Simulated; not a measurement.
# TiGa3, a composed functional: a self-consistent calculation at fixed positions

Program: an electronic-structure code (development build), plane waves with its own PAW datasets. The cell is strained, with displaced atoms. It was generated, and needn't be a real material.

## Input

Lengths are in Å, energies in eV and positions fractional. Keys for the starting density, mixing and convergence are left out.

```yaml
crystal:
  lattice:
    - [0.048804, 3.684446, -0.038259]
    - [4.046877, 0.048804, -0.023927]
    - [2.072519, 1.906087, -4.115116]
  atoms:
    - { symbol: Ti, position: [0.983273, 0.998808, 0.006203] }
    - { symbol: Ga, position: [0.753199, 0.23801, 0.500642] }
    - { symbol: Ga, position: [0.234173, 0.750232, 0.491322] }
    - { symbol: Ga, position: [0.49272, 0.504134, 0.993775] }
kpoints:
  mp_grid: { grid: [5, 5, 5], shift: [0.0, 0.0, 0.5] }
magnetization:
  spin_polarized: false
scf:
  occupations: { method: fermi_dirac }
  lower_state_search: "off"
hamiltonian:
  pseudopotentials: { kind: paw }
  xc: { exchange: slater, correlation: lyp }
basis:
  ecutwfc: 420
```

## Result

- Free energy: -13447.6689 eV per cell, -3361.9172 eV per atom (its zero depends on the PAW datasets)
- Energy extrapolated to zero smearing: -13447.6344 eV per cell
- Valence electrons: 51
- k-points at the start of the run: 63
- Spin: not polarised

Electrons near each atom are the smooth valence density's integral over a sphere (radii in Å: Ti 1.40, Ga 1.40). The spheres may overlap, only waves up to 11 Å⁻¹ are summed, and the values aren't ionic charges.

| Atom | Electrons |
|---|---|
| Ti 1 | 10.93 |
| Ga 2 | 12.22 |
| Ga 3 | 12.23 |
| Ga 4 | 12.20 |

Long-wave Fourier components of the smooth valence density, as its integral over the cell times exp(-iG·r), in electrons:

| h k l | d, Å | Re | Im |
|---|---|---|---|
| 0 0 1 | 4.083 | -1.56 | -0.47 |
| 0 1 1 | 3.642 | -1.77 | -0.42 |
| 0 1 0 | 3.609 | -0.83 | 0.35 |
| 1 0 1 | 3.383 | -3.38 | -0.40 |
| 1 0 0 | 3.333 | -0.59 | 0.44 |
| 1 1 1 | 2.758 | -1.79 | -0.75 |
| 1 -1 0 | 2.690 | -1.89 | 1.22 |
| 1 1 2 | 2.310 | 28.6 | 2.90 |
| 0 1 2 | 2.271 | -2.41 | -0.81 |
| 1 1 0 | 2.262 | 28.2 | 1.93 |
| 1 -1 1 | 2.253 | 28.0 | 1.58 |
| 0 1 -1 | 2.247 | -3.12 | 0.74 |
| 1 -1 -1 | 2.239 | 27.9 | 0.65 |
| 1 0 2 | 2.210 | -0.31 | -0.62 |

This state isn't known to be the ground state.
